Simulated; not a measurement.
# S8Mo5Tl, r2SCAN: a self-consistent calculation at fixed positions

Program: an electronic-structure code (development build), plane waves with its own PAW datasets. The cell is a known structure type with other elements put in, at an estimated volume. It was generated, and needn't be a real material.

## Input

Lengths are in Å, energies in eV and positions fractional. Keys for the starting density, mixing and convergence are left out.

```yaml
crystal:
  lattice:
    - [0.0, 3.474441, 0.0]
    - [9.037974, -1.73722, 0.0]
    - [2.193445, 0.0, -8.360921]
  atoms:
    - { symbol: S, position: [0.9262, 0.8524, 0.6613] }
    - { symbol: S, position: [0.0738, 0.1476, 0.3387] }
    - { symbol: Mo, position: [0.7954, 0.5908, 0.8336] }
    - { symbol: Mo, position: [0.2046, 0.4092, 0.1664] }
    - { symbol: S, position: [0.6681, 0.3362, 0.007] }
    - { symbol: S, position: [0.3319, 0.6638, 0.993] }
    - { symbol: Mo, position: [0.1571, 0.3142, 0.5181] }
    - { symbol: Mo, position: [0.8429, 0.6858, 0.4819] }
    - { symbol: S, position: [0.585, 0.17, 0.6789] }
    - { symbol: S, position: [0.415, 0.83, 0.3211] }
    - { symbol: S, position: [0.2604, 0.5208, 0.6575] }
    - { symbol: S, position: [0.7396, 0.4792, 0.3425] }
    - { symbol: Mo, position: [0.5, 0.0, 0.5] }
    - { symbol: Tl, position: [0.0, 0.0, 0.0] }
kpoints:
  mp_grid: { grid: [5, 2, 2], shift: [0.0, 0.0, 0.5] }
magnetization:
  spin_polarized: false
scf:
  occupations: { method: fermi_dirac, width: 0.0146 }
  lower_state_search: "off"
hamiltonian:
  pseudopotentials: { kind: paw }
  xc: r2scan
basis:
  ecutwfc: 500
```

## Result

- Free energy: -43551.0403 eV per cell, -3110.7886 eV per atom (its zero depends on the PAW datasets)
- Energy extrapolated to zero smearing: -43551.0341 eV per cell
- Valence electrons: 131
- k-points at the start of the run: 10
- Spin: not polarised

Electrons near each atom are the smooth valence density's integral over a sphere (radii in Å: S 1.32, Mo 1.40, Tl 1.40). The spheres may overlap, only waves up to 11 Å⁻¹ are summed, and the values aren't ionic charges.

| Atom | Electrons |
|---|---|
| S 1 | 5.66 |
| S 2 | 5.66 |
| Mo 3 | 12.78 |
| Mo 4 | 12.78 |
| S 5 | 5.53 |
| S 6 | 5.53 |
| Mo 7 | 12.77 |
| Mo 8 | 12.77 |
| S 9 | 5.54 |
| S 10 | 5.54 |
| S 11 | 5.64 |
| S 12 | 5.64 |
| Mo 13 | 12.82 |
| Tl 14 | 11.12 |

Long-wave Fourier components of the smooth valence density, as its integral over the cell times exp(-iG·r), in electrons:

| h k l | d, Å | Re | Im |
|---|---|---|---|
| 0 1 0 | 8.742 | -11.7 | 0.00 |
| 0 0 1 | 8.361 | -19.1 | 0.00 |
| 0 1 1 | 6.994 | -16.2 | 0.00 |
| 0 1 -1 | 5.397 | 2.11 | 0.00 |
| 0 2 0 | 4.371 | 11.1 | 0.00 |
| 0 2 1 | 4.354 | 28.4 | 0.00 |
| 0 1 2 | 4.210 | 1.48 | 0.00 |
| 0 0 2 | 4.181 | 24.9 | 0.00 |
| 0 2 -1 | 3.524 | -2.89 | 0.00 |
| 0 2 2 | 3.497 | 15.7 | 0.00 |
| 0 1 -2 | 3.446 | 24.1 | 0.00 |
| 1 0 0 | 3.408 | 10.2 | 0.00 |
| 1 -1 0 | 3.408 | 10.2 | 0.00 |
| 1 -1 -1 | 3.212 | -6.29 | 0.00 |

This state isn't known to be the ground state.
